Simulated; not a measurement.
# Na2Sb2O6, PBE: a self-consistent calculation at fixed positions

Program: an electronic-structure code (development build), plane waves with its own PAW datasets. The cell is strained, with displaced atoms. It was generated, and needn't be a real material.

## Input

Lengths are in Å, energies in eV and positions fractional. Keys for the starting density, mixing and convergence are left out.

```yaml
crystal:
  lattice:
    - [2.702887, 4.681532, 0.007454]
    - [-2.74657, 4.706752, 0.022006]
    - [-1.8e-05, -3.112385, 5.481118]
  atoms:
    - { symbol: Na, position: [0.64657, 0.618179, 0.920558] }
    - { symbol: Na, position: [0.352877, 0.365895, 0.081703] }
    - { symbol: Sb, position: [0.849551, 0.829092, 0.532475] }
    - { symbol: Sb, position: [0.208493, 0.147806, 0.494993] }
    - { symbol: O, position: [0.827919, 0.013085, 0.281245] }
    - { symbol: O, position: [0.401912, 0.869357, 0.322199] }
    - { symbol: O, position: [0.043304, 0.420212, 0.296694] }
    - { symbol: O, position: [0.236469, 0.914507, 0.677763] }
    - { symbol: O, position: [0.55224, 0.196296, 0.718431] }
    - { symbol: O, position: [0.935864, 0.574133, 0.720149] }
kpoints:
  mp_grid: { grid: [4, 4, 4], shift: [0.0, 0.5, 0.0] }
magnetization:
  spin_polarized: false
scf:
  occupations: { method: fermi_dirac }
  lower_state_search: "off"
hamiltonian:
  pseudopotentials: { kind: paw }
  xc: pbe
basis:
  ecutwfc: 420
```

## Result

- Free energy: -19343.6470 eV per cell, -1934.3647 eV per atom (its zero depends on the PAW datasets)
- Energy extrapolated to zero smearing: -19343.6470 eV per cell
- Valence electrons: 84
- k-points at the start of the run: 32
- Spin: not polarised

Electrons near each atom are the smooth valence density's integral over a sphere (radii in Å: Na 1.40, Sb 1.40, O 0.95). The spheres may overlap, only waves up to 11 Å⁻¹ are summed, and the values aren't ionic charges.

| Atom | Electrons |
|---|---|
| Na 1 | 8.36 |
| Na 2 | 8.24 |
| Sb 3 | 13.43 |
| Sb 4 | 14.96 |
| O 5 | 5.59 |
| O 6 | 6.05 |
| O 7 | 5.71 |
| O 8 | 5.71 |
| O 9 | 5.80 |
| O 10 | 5.66 |

Long-wave Fourier components of the smooth valence density, as the integral over the cell of the density times exp(-iG·r), in electrons:

| h k l | d, Å | Re | Im |
|---|---|---|---|
| 0 0 1 | 5.491 | -19.9 | 2.05 |
| 0 1 0 | 4.557 | 7.37 | 1.37 |
| 1 0 0 | 4.513 | 3.88 | -3.06 |
| 1 1 -1 | 4.507 | 8.78 | 1.48 |
| 0 1 -1 | 4.089 | -16.5 | -0.34 |
| 1 1 0 | 4.089 | -18.5 | 0.46 |
| 1 0 -1 | 4.081 | -10.5 | 6.23 |
| 0 1 1 | 3.118 | -26.0 | -4.19 |
| 1 0 1 | 3.093 | -20.3 | 1.95 |
| 1 1 -2 | 3.086 | -22.1 | -1.28 |
| 0 0 2 | 2.745 | 1.90 | -1.96 |
| 1 -1 0 | 2.725 | 15.3 | -7.38 |
| 1 2 -1 | 2.725 | 17.6 | -0.05 |
| 1 1 1 | 2.704 | 9.41 | 1.20 |

This state isn't known to be the ground state.
